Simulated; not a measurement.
# CrO3Sr, r2SCAN: a self-consistent calculation at fixed positions

Program: an electronic-structure code (development build), plane waves with its own PAW datasets. The cell is a known structure type with other elements put in, at an estimated volume. It was generated, and needn't be a real material.

## Input

Lengths are in Å, energies in eV and positions fractional. Keys for the starting density, mixing and convergence are left out.

```yaml
crystal:
  lattice:
    - [3.88074306, 0.0, 0.0]
    - [0.0, 3.88074306, 0.0]
    - [0.0, 0.0, 3.88074306]
  atoms:
    - { symbol: Cr, position: [0.0, 0.0, 0.0], spin: 2.0 }
    - { symbol: O, position: [0.5, 0.0, 0.0] }
    - { symbol: O, position: [0.0, 0.5, 0.0] }
    - { symbol: O, position: [0.0, 0.0, 0.5] }
    - { symbol: Sr, position: [0.5, 0.5, 0.5] }
kpoints:
  mp_grid: { grid: [5, 5, 5], shift: [0.5, 0.5, 0.5] }
magnetization:
  spin_polarized: true
scf:
  occupations: { method: fermi_dirac }
hamiltonian:
  pseudopotentials: { kind: paw }
  xc: r2scan
basis:
  ecutwfc: 500
```

## Result

- Free energy: -8649.0818 eV per cell, -1729.8164 eV per atom (its zero depends on the PAW datasets)
- Energy extrapolated to zero smearing: -8649.0341 eV per cell
- Valence electrons: 42
- k-points at the start of the run: 10
- Spin: collinear
- Total spin moment of the cell: about 2.0 μB

Electrons near each atom are the smooth valence density's integral over a sphere (radii in Å: Cr 1.40, O 0.95, Sr 1.40). The spheres may overlap, only waves up to 11 Å⁻¹ are summed, and the values aren't ionic charges. The spin moments are the program's own, from other spheres that don't overlap.

| Atom | Electrons | Spin moment, μB |
|---|---|---|
| Cr 1 | 14.33 | 1.76 |
| O 2 | 5.73 | -0.03 |
| O 3 | 5.73 | -0.03 |
| O 4 | 5.73 | -0.03 |
| Sr 5 | 8.05 | 0.00 |

Long-wave Fourier components of the smooth valence density, as its integral over the cell times exp(-iG·r), in electrons:

| h k l | d, Å | Re | Im |
|---|---|---|---|
| 0 0 1 | 3.881 | 9.66 | 0.00 |
| 0 1 0 | 3.881 | 9.66 | 0.00 |
| 1 0 0 | 3.881 | 9.66 | 0.00 |
| 0 1 1 | 2.744 | 8.50 | 0.00 |
| 0 1 -1 | 2.744 | 8.50 | 0.00 |
| 1 0 1 | 2.744 | 8.50 | 0.00 |
| 1 0 -1 | 2.744 | 8.50 | 0.00 |
| 1 1 0 | 2.744 | 8.50 | 0.00 |
| 1 -1 0 | 2.744 | 8.50 | 0.00 |
| 1 1 1 | 2.240 | -6.17 | 0.00 |
| 1 1 -1 | 2.240 | -6.17 | 0.00 |
| 1 -1 1 | 2.240 | -6.17 | 0.00 |
| 1 -1 -1 | 2.240 | -6.17 | 0.00 |
| 0 0 2 | 1.940 | 17.1 | 0.00 |

This state isn't known to be the ground state.
